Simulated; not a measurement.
# Mg4Pd4Eu4, PBE: a self-consistent calculation at fixed positions

Program: an electronic-structure code (development build), plane waves with its own PAW datasets. The cell matches entry 1536950 of the Crystallography Open Database, at 1.026 times its volume per atom.

## Input

Lengths are in Å, energies in eV and positions fractional. Keys for the starting density, mixing and convergence are left out.

```yaml
crystal:
  lattice:
    - [7.603274, 0.0, 0.0]
    - [0.0, 4.44053, 0.0]
    - [0.0, 0.0, 8.737133]
  atoms:
    - { symbol: Mg, position: [0.1368, 0.25, 0.0623] }
    - { symbol: Mg, position: [0.3632, 0.75, 0.5623] }
    - { symbol: Mg, position: [0.6368, 0.25, 0.4377] }
    - { symbol: Mg, position: [0.8632, 0.75, 0.9377] }
    - { symbol: Pd, position: [0.2748, 0.25, 0.37819] }
    - { symbol: Pd, position: [0.2252, 0.75, 0.87819] }
    - { symbol: Pd, position: [0.7748, 0.25, 0.12181] }
    - { symbol: Pd, position: [0.7252, 0.75, 0.62181] }
    - { symbol: Eu, position: [0.0298, 0.25, 0.67711] }
    - { symbol: Eu, position: [0.4702, 0.75, 0.17711] }
    - { symbol: Eu, position: [0.5298, 0.25, 0.82289] }
    - { symbol: Eu, position: [0.9702, 0.75, 0.32289] }
kpoints:
  mp_grid: { grid: [3, 4, 2], shift: [0.0, 0.0, 0.5] }
magnetization:
  spin_polarized: false
scf:
  occupations: { method: methfessel_paxton, width: 0.1656 }
  lower_state_search: "off"
hamiltonian:
  pseudopotentials: { kind: paw }
  xc: pbe
basis:
  ecutwfc: 420
```

## Result

- Free energy: -70631.5566 eV per cell, -5885.9630 eV per atom (its zero depends on the PAW datasets)
- Energy extrapolated to zero smearing: -70631.5530 eV per cell
- Valence electrons: 180
- k-points at the start of the run: 6
- Spin: not polarised

Electrons near each atom are the smooth valence density's integral over a sphere (radii in Å: Mg 1.40, Pd 1.40, Eu 1.40). The spheres may overlap, only waves up to 11 Å⁻¹ are summed, and the values aren't ionic charges.

| Atom | Electrons |
|---|---|
| Mg 1 | 8.97 |
| Mg 2 | 8.97 |
| Mg 3 | 8.97 |
| Mg 4 | 8.97 |
| Pd 5 | 17.23 |
| Pd 6 | 17.23 |
| Pd 7 | 17.23 |
| Pd 8 | 17.23 |
| Eu 9 | 14.68 |
| Eu 10 | 14.68 |
| Eu 11 | 14.68 |
| Eu 12 | 14.68 |

Long-wave Fourier components of the smooth valence density, as its integral over the cell times exp(-iG·r), in electrons:

| h k l | d, Å | Re | Im |
|---|---|---|---|
| 1 0 1 | 5.736 | 4.05 | 0.00 |
| 1 0 -1 | 5.736 | 4.05 | 0.00 |
| 0 0 2 | 4.369 | -4.85 | 0.00 |
| 0 1 1 | 3.959 | -8.49 | 0.00 |
| 0 1 -1 | 3.959 | 8.49 | 0.00 |
| 2 0 0 | 3.802 | -13.9 | 0.00 |
| 1 0 2 | 3.788 | 30.4 | 0.00 |
| 1 0 -2 | 3.788 | -30.4 | 0.00 |
| 1 1 1 | 3.511 | 19.5 | 0.00 |
| 1 1 -1 | 3.511 | 19.5 | 0.00 |
| 1 -1 1 | 3.511 | -19.5 | 0.00 |
| 1 -1 -1 | 3.511 | -19.5 | 0.00 |
| 2 0 1 | 3.486 | 13.9 | 0.00 |
| 2 0 -1 | 3.486 | -13.9 | 0.00 |

This state isn't known to be the ground state.
